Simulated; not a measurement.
# Cu2Sc2O4, r2SCAN: a self-consistent calculation at fixed positions

Program: an electronic-structure code (development build), plane waves with its own PAW datasets. The cell matches entry 4000156 of the Crystallography Open Database, at 1.047 times its volume per atom.

## Input

Lengths are in Å, energies in eV and positions fractional. Keys for the starting density, mixing and convergence are left out.

```yaml
crystal:
  lattice:
    - [3.26434066, 0.0, 0.0]
    - [-1.63217033, 2.82700675, 0.0]
    - [0.0, 0.0, 11.56187504]
  atoms:
    - { symbol: Cu, position: [0.3333, 0.6667, 0.25] }
    - { symbol: Cu, position: [0.6666, 0.3333, 0.75] }
    - { symbol: Sc, position: [0.0, 0.0, 0.5] }
    - { symbol: Sc, position: [0.0, 0.0, 0.0] }
    - { symbol: O, position: [0.3333, 0.6667, 0.08928] }
    - { symbol: O, position: [0.6666, 0.3333, 0.58928] }
    - { symbol: O, position: [0.3333, 0.6667, 0.41072] }
    - { symbol: O, position: [0.6667, 0.3334, 0.91072] }
kpoints:
  mp_grid: { grid: [6, 6, 2], shift: [0.0, 0.0, 0.5] }
magnetization:
  spin_polarized: true
scf:
  occupations: { method: fermi_dirac }
hamiltonian:
  pseudopotentials: { kind: paw }
  xc: r2scan
basis:
  ecutwfc: 500
```

## Result

- Free energy: -19828.2472 eV per cell, -2478.5309 eV per atom (its zero depends on the PAW datasets)
- Energy extrapolated to zero smearing: -19828.2472 eV per cell
- Valence electrons: 84
- k-points at the start of the run: 36
- Spin: collinear, with every site's spin moment under 0.01 μB

Electrons near each atom are the smooth valence density's integral over a sphere (radii in Å: Cu 1.40, Sc 1.40, O 0.95). The spheres may overlap, only waves up to 11 Å⁻¹ are summed, and the values aren't ionic charges.

| Atom | Electrons |
|---|---|
| Cu 1 | 18.87 |
| Cu 2 | 18.87 |
| Sc 3 | 9.80 |
| Sc 4 | 9.80 |
| O 5 | 5.78 |
| O 6 | 5.78 |
| O 7 | 5.78 |
| O 8 | 5.78 |

Long-wave Fourier components of the smooth valence density, as its integral over the cell times exp(-iG·r), in electrons:

| h k l | d, Å | Re | Im |
|---|---|---|---|
| 0 0 2 | 5.781 | -7.08 | 0.00 |
| 0 0 4 | 2.890 | 29.9 | 0.00 |
| 0 1 0 | 2.827 | -11.0 | 0.00 |
| 1 0 0 | 2.827 | -11.0 | -0.01 |
| 1 -1 0 | 2.827 | -11.0 | -0.01 |
| 0 1 1 | 2.746 | 32.0 | 0.00 |
| 0 1 -1 | 2.746 | -32.0 | 0.00 |
| 1 0 1 | 2.746 | -32.0 | -0.01 |
| 1 0 -1 | 2.746 | 32.0 | 0.01 |
| 1 -1 1 | 2.746 | 32.0 | 0.01 |
| 1 -1 -1 | 2.746 | -32.0 | -0.01 |
| 0 1 2 | 2.540 | 20.7 | 0.00 |
| 0 1 -2 | 2.540 | 20.7 | 0.00 |
| 1 0 2 | 2.540 | 20.7 | 0.01 |

This state isn't known to be the ground state.
